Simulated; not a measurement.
# CaF2H2, revPBE: a self-consistent calculation at fixed positions

Program: an electronic-structure code (development build), plane waves with its own PAW datasets. The cell is a known structure type with other elements put in, at an estimated volume. It was generated, and needn't be a real material.

## Input

Lengths are in Å, energies in eV and positions fractional. Keys for the starting density, mixing and convergence are left out.

```yaml
crystal:
  lattice:
    - [1.8802, 3.256611, 0.0]
    - [-3.76041, 0.0, 0.0]
    - [0.0, 0.0, 5.137648]
  atoms:
    - { symbol: Ca, position: [0.0, 0.0, 0.0] }
    - { symbol: F, position: [0.66667, 0.33334, 0.74602] }
    - { symbol: F, position: [0.33333, 0.66666, 0.25398] }
    - { symbol: H, position: [0.66667, 0.33334, 0.548392] }
    - { symbol: H, position: [0.33333, 0.66666, 0.451608] }
kpoints:
  mp_grid: { grid: [6, 6, 4], shift: [0.0, 0.0, 0.5] }
magnetization:
  spin_polarized: false
scf:
  occupations: { method: fermi_dirac, width: 0.0389 }
  lower_state_search: "off"
hamiltonian:
  pseudopotentials: { kind: paw }
  xc: revpbe
basis:
  ecutwfc: 420
```

## Result

- Free energy: -3470.6574 eV per cell, -694.1315 eV per atom (its zero depends on the PAW datasets)
- Energy extrapolated to zero smearing: -3470.6491 eV per cell
- Valence electrons: 26
- k-points at the start of the run: 20
- Spin: not polarised

Electrons near each atom are the smooth valence density's integral over a sphere (radii in Å: Ca 1.40, F 0.96, H 0.66). The spheres may overlap, only waves up to 11 Å⁻¹ are summed, and the values aren't ionic charges.

| Atom | Electrons |
|---|---|
| Ca 1 | 8.40 |
| F 2 | 6.81 |
| F 3 | 6.81 |
| H 4 | 0.90 |
| H 5 | 0.90 |

Long-wave Fourier components of the smooth valence density, as its integral over the cell times exp(-iG·r), in electrons:

| h k l | d, Å | Re | Im |
|---|---|---|---|
| 0 0 1 | 5.138 | 5.82 | 0.00 |
| 0 1 0 | 3.257 | -0.27 | 0.00 |
| 1 0 0 | 3.257 | -0.27 | 0.00 |
| 1 -1 0 | 3.257 | -0.27 | 0.00 |
| 0 1 1 | 2.751 | 14.9 | 0.00 |
| 0 1 -1 | 2.751 | -3.32 | 0.00 |
| 1 0 1 | 2.751 | -3.32 | 0.00 |
| 1 0 -1 | 2.751 | 14.9 | 0.00 |
| 1 -1 1 | 2.751 | 14.9 | 0.00 |
| 1 -1 -1 | 2.751 | -3.32 | 0.00 |
| 0 0 2 | 2.569 | -4.34 | 0.00 |
| 0 1 2 | 2.017 | 6.88 | 0.00 |
| 0 1 -2 | 2.017 | 8.11 | 0.00 |
| 1 0 2 | 2.017 | 8.11 | 0.00 |

This state isn't known to be the ground state.
